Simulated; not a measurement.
# YCo5, r2SCAN: a self-consistent calculation at fixed positions

Program: an electronic-structure code (development build), plane waves with its own PAW datasets. The cell is strained, with displaced atoms. It was generated, and needn't be a real material.

## Input

Lengths are in Å, energies in eV and positions fractional. Keys for the starting density, mixing and convergence are left out.

```yaml
crystal:
  lattice:
    - [2.519468, 4.339368, -0.024459]
    - [-2.482283, 4.317899, -0.025853]
    - [0.001119, -0.023321, 3.984372]
  atoms:
    - { symbol: "Y", position: [0.988134, 0.016343, 0.973689] }
    - { symbol: Co, position: [0.532255, 0.47925, 0.47518] }
    - { symbol: Co, position: [0.481226, 0.026211, 0.509672] }
    - { symbol: Co, position: [0.994821, 0.480547, 0.465262] }
    - { symbol: Co, position: [0.346175, 0.323466, 0.032794] }
    - { symbol: Co, position: [0.667269, 0.700303, 0.995816] }
kpoints:
  mp_grid: { grid: [4, 4, 5], shift: [0.0, 0.0, 0.5] }
magnetization:
  spin_polarized: false
scf:
  occupations: { method: fermi_dirac }
  lower_state_search: "off"
hamiltonian:
  pseudopotentials: { kind: paw }
  xc: r2scan
basis:
  ecutwfc: 500
```

## Result

- Free energy: -29515.2297 eV per cell, -4919.2049 eV per atom (its zero depends on the PAW datasets)
- Energy extrapolated to zero smearing: -29515.0117 eV per cell
- Valence electrons: 96
- k-points at the start of the run: 42
- Spin: not polarised

Electrons near each atom are the smooth valence density's integral over a sphere (radii in Å: Y 1.40, Co 1.39). The spheres may overlap, only waves up to 11 Å⁻¹ are summed, and the values aren't ionic charges.

| Atom | Electrons |
|---|---|
| Y 1 | 8.86 |
| Co 2 | 16.84 |
| Co 3 | 16.94 |
| Co 4 | 16.86 |
| Co 5 | 16.90 |
| Co 6 | 16.82 |

Long-wave Fourier components of the smooth valence density, as its integral over the cell times exp(-iG·r), in electrons:

| h k l | d, Å | Re | Im |
|---|---|---|---|
| 1 0 0 | 4.347 | -22.4 | 2.93 |
| 1 1 0 | 4.328 | -24.0 | -0.86 |
| 0 1 0 | 4.315 | -18.2 | -6.01 |
| 0 0 1 | 3.984 | -7.11 | -5.83 |
| 1 1 -1 | 2.949 | 0.97 | 1.67 |
| 1 0 -1 | 2.945 | 6.04 | -0.83 |
| 0 1 -1 | 2.936 | 10.7 | -1.67 |
| 1 0 1 | 2.929 | 2.22 | 0.33 |
| 0 1 1 | 2.918 | 4.74 | 12.8 |
| 1 1 1 | 2.914 | 4.75 | 5.33 |
| 2 1 0 | 2.509 | 15.6 | -1.63 |
| 1 -1 0 | 2.501 | 14.8 | -4.42 |
| 1 2 0 | 2.490 | 14.1 | 0.11 |
| 2 0 0 | 2.174 | 23.9 | 0.27 |

This state isn't known to be the ground state.
